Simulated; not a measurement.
# LaSn3, PBE: a self-consistent calculation at fixed positions

Program: an electronic-structure code (development build), plane waves with its own PAW datasets. The cell is a known structure type with other elements put in, then strained and with its atoms displaced. It was generated, and needn't be a real material.

## Input

Lengths are in Å, energies in eV and positions fractional. Keys for the starting density, mixing and convergence are left out.

```yaml
crystal:
  lattice:
    - [4.884281, 0.03509, -0.009862]
    - [0.03509, 4.969386, 0.056314]
    - [-0.009862, 0.056314, 5.00101]
  atoms:
    - { symbol: La, position: [0.024978, 0.931805, 0.090938] }
    - { symbol: Sn, position: [0.052113, 0.461468, 0.468245] }
    - { symbol: Sn, position: [0.543317, 0.037242, 0.411052] }
    - { symbol: Sn, position: [0.458296, 0.459198, 0.084608] }
kpoints:
  mp_grid: { grid: [4, 4, 4], shift: [0.0, 0.0, 0.5] }
magnetization:
  spin_polarized: false
scf:
  occupations: { method: fermi_dirac }
  lower_state_search: "off"
hamiltonian:
  pseudopotentials: { kind: paw }
  xc: pbe
basis:
  ecutwfc: 420
```

## Result

- Free energy: -24322.8044 eV per cell, -6080.7011 eV per atom (its zero depends on the PAW datasets)
- Energy extrapolated to zero smearing: -24322.7717 eV per cell
- Valence electrons: 53
- k-points at the start of the run: 32
- Spin: not polarised

Electrons near each atom are the smooth valence density's integral over a sphere (radii in Å: La 1.40, Sn 1.40). The spheres may overlap, only waves up to 11 Å⁻¹ are summed, and the values aren't ionic charges.

| Atom | Electrons |
|---|---|
| La 1 | 8.33 |
| Sn 2 | 12.28 |
| Sn 3 | 12.38 |
| Sn 4 | 12.36 |

Long-wave Fourier components of the smooth valence density, as the integral over the cell of the density times exp(-iG·r), in electrons:

| h k l | d, Å | Re | Im |
|---|---|---|---|
| 0 0 1 | 5.000 | -4.72 | -17.8 |
| 0 1 0 | 4.968 | -4.20 | -5.03 |
| 1 0 0 | 4.884 | -3.84 | -4.60 |
| 0 1 1 | 3.565 | -4.32 | 2.68 |
| 1 1 0 | 3.508 | -4.37 | 11.2 |
| 1 0 -1 | 3.501 | -3.67 | -6.67 |
| 1 0 1 | 3.486 | -5.50 | 2.76 |
| 0 1 -1 | 3.485 | -1.18 | 4.69 |
| 1 -1 0 | 3.458 | -3.61 | 2.61 |
| 1 1 1 | 2.889 | 27.2 | 0.09 |
| 1 -1 -1 | 2.869 | 22.4 | -5.90 |
| 1 1 -1 | 2.854 | 17.4 | 0.49 |
| 1 -1 1 | 2.820 | 21.9 | -6.02 |
| 0 0 2 | 2.500 | 13.6 | 0.23 |

This state isn't known to be the ground state.
